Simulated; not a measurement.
# Al2W2O8, r2SCAN: a self-consistent calculation at fixed positions

Program: an electronic-structure code (development build), plane waves with its own PAW datasets. The cell is disordered. It was generated, and needn't be a real material.

## Input

Lengths are in Å, energies in eV and positions fractional. Keys for the starting density, mixing and convergence are left out.

```yaml
crystal:
  lattice:
    - [5.623751, 1.254649, -1.224447]
    - [-0.149671, 4.605266, 0.364643]
    - [-0.820854, 0.425373, 5.372242]
  atoms:
    - { symbol: Al, position: [0.813077, 0.209015, 0.298319] }
    - { symbol: Al, position: [0.156972, 0.938083, 0.173341] }
    - { symbol: W, position: [0.049675, 0.433673, 0.740157] }
    - { symbol: W, position: [0.677133, 0.045836, 0.77522] }
    - { symbol: O, position: [0.449658, 0.500561, 0.375792] }
    - { symbol: O, position: [0.61706, 0.862091, 0.364624] }
    - { symbol: O, position: [0.007628, 0.553208, 0.246042] }
    - { symbol: O, position: [0.590701, 0.682625, 0.091391] }
    - { symbol: O, position: [0.454304, 0.190138, 0.062892] }
    - { symbol: O, position: [0.462078, 0.644806, 0.665901] }
    - { symbol: O, position: [0.063977, 0.937469, 0.680194] }
    - { symbol: O, position: [0.264761, 0.242073, 0.430399] }
kpoints:
  mp_grid: { grid: [4, 4, 4], shift: [0.0, 0.0, 0.0] }
magnetization:
  spin_polarized: false
scf:
  occupations: { method: fermi_dirac }
  lower_state_search: "off"
hamiltonian:
  pseudopotentials: { kind: paw }
  xc: r2scan
basis:
  ecutwfc: 500
```

## Result

- Free energy: -26398.1554 eV per cell, -2199.8463 eV per atom (its zero depends on the PAW datasets)
- Energy extrapolated to zero smearing: -26398.0173 eV per cell
- Valence electrons: 82
- k-points at the start of the run: 36
- Spin: not polarised

Electrons near each atom are the smooth valence density's integral over a sphere (radii in Å: Al 1.40, W 1.40, O 0.95). The spheres may overlap, only waves up to 11 Å⁻¹ are summed, and the values aren't ionic charges.

| Atom | Electrons |
|---|---|
| Al 1 | 2.23 |
| Al 2 | 1.94 |
| W 3 | 11.84 |
| W 4 | 11.80 |
| O 5 | 5.40 |
| O 6 | 5.48 |
| O 7 | 5.51 |
| O 8 | 5.43 |
| O 9 | 5.53 |
| O 10 | 5.38 |
| O 11 | 5.56 |
| O 12 | 5.50 |

Long-wave Fourier components of the smooth valence density, as the integral over the cell of the density times exp(-iG·r), in electrons:

| h k l | d, Å | Re | Im |
|---|---|---|---|
| 1 0 0 | 5.402 | -7.08 | 1.08 |
| 0 0 1 | 5.003 | -6.13 | 7.55 |
| 1 0 -1 | 4.614 | 0.36 | -2.99 |
| 0 1 0 | 4.435 | -3.08 | -1.22 |
| 1 1 0 | 3.906 | -13.5 | 6.05 |
| 0 1 1 | 3.781 | 6.25 | 5.74 |
| 1 -1 -1 | 3.219 | 2.25 | 2.86 |
| 1 1 -1 | 3.177 | 0.52 | -4.03 |
| 1 0 1 | 3.139 | -3.70 | 14.4 |
| 1 -1 0 | 3.091 | 1.97 | 13.1 |
| 0 1 -1 | 2.993 | -0.78 | -7.65 |
| 1 1 1 | 2.989 | -5.11 | 7.13 |
| 2 0 -1 | 2.857 | -5.66 | -1.12 |
| 2 0 0 | 2.701 | 16.4 | -12.2 |

This state isn't known to be the ground state.
